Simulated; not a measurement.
# Nd2As2, RPBE with spin-orbit coupling: a self-consistent calculation at fixed positions

Program: an electronic-structure code (development build), plane waves with its own PAW datasets. The cell is a known structure type with other elements put in, at an estimated volume. It was generated, and needn't be a real material.

## Input

Lengths are in Å, energies in eV and positions fractional. Keys for the starting density, mixing and convergence are left out.

```yaml
crystal:
  lattice:
    - [3.020813, 6.041626, 3.020813]
    - [3.020813, 0.0, 3.020813]
    - [-3.020813, 0.0, 3.020813]
  atoms:
    - { symbol: Nd, position: [0.0, 0.5, 0.5], spin: 3, spin_axis: [-0.19266, 0.49857, -0.84517] }
    - { symbol: Nd, position: [0.5, 0.5, 0.0], spin: 3, spin_axis: [-0.19266, 0.49857, -0.84517] }
    - { symbol: As, position: [0.0, 0.0, 0.0] }
    - { symbol: As, position: [0.5, 0.0, 0.5] }
kpoints:
  mp_grid: { grid: [3, 5, 4], shift: [0.5, 0.0, 0.5] }
magnetization:
  noncollinear: true
  spin_orbit: true
scf:
  occupations: { method: gaussian, width: 0.0621 }
hamiltonian:
  pseudopotentials: { kind: paw_fr }
  xc: rpbe
basis:
  ecutwfc: 420
```

## Result

- Free energy: -24426.6207 eV per cell, -6106.6552 eV per atom (its zero depends on the PAW datasets)
- Energy extrapolated to zero smearing: -24426.6206 eV per cell
- Valence electrons: 58
- k-points at the start of the run: 30
- Spin: spinor wavefunctions
- Total spin moment of the cell: about (-4.2, 2.1, 3.6) μB

Electrons near each atom are the smooth valence density's integral over a sphere (radii in Å: Nd 1.40, As 1.40). The spheres may overlap, only waves up to 11 Å⁻¹ are summed, and the values aren't ionic charges. The spin moments are the program's own, under a smooth weight round each atom that overlaps its neighbours', so an atom can show some of a neighbour's spin and they needn't add up to the total.

| Atom | Electrons | Spin moment (x, y, z), μB |
|---|---|---|
| Nd 1 | 11.47 | -2.00, 1.01, 1.71 |
| Nd 2 | 11.47 | -2.00, 1.01, 1.71 |
| As 3 | 14.18 | 0.05, -0.03, -0.04 |
| As 4 | 14.18 | 0.05, -0.03, -0.04 |

Long-wave Fourier components of the smooth valence density, as its integral over the cell times exp(-iG·r), in electrons:

| h k l | d, Å | Re | Im |
|---|---|---|---|
| 2 1 0 | 3.488 | 6.75 | 0.00 |
| 0 1 0 | 3.488 | 6.75 | 0.00 |
| 1 0 1 | 3.488 | 6.74 | 0.00 |
| 1 0 -1 | 3.488 | 6.74 | 0.00 |
| 1 1 1 | 3.021 | 33.5 | 0.00 |
| 1 1 -1 | 3.021 | 33.5 | 0.00 |
| 2 0 0 | 3.021 | 33.5 | 0.00 |
| 0 0 2 | 2.136 | 22.6 | 0.00 |
| 1 -1 1 | 2.136 | 22.6 | 0.00 |
| 1 -1 -1 | 2.136 | 22.6 | 0.00 |
| 2 2 0 | 2.136 | 22.6 | 0.00 |
| 3 1 1 | 2.136 | 22.6 | 0.00 |
| 3 1 -1 | 2.136 | 22.6 | 0.00 |
| 2 1 -2 | 1.822 | 7.82 | 0.00 |

This state isn't known to be the ground state. An open f shell has many self-consistent states, and a run often ends in a higher one.
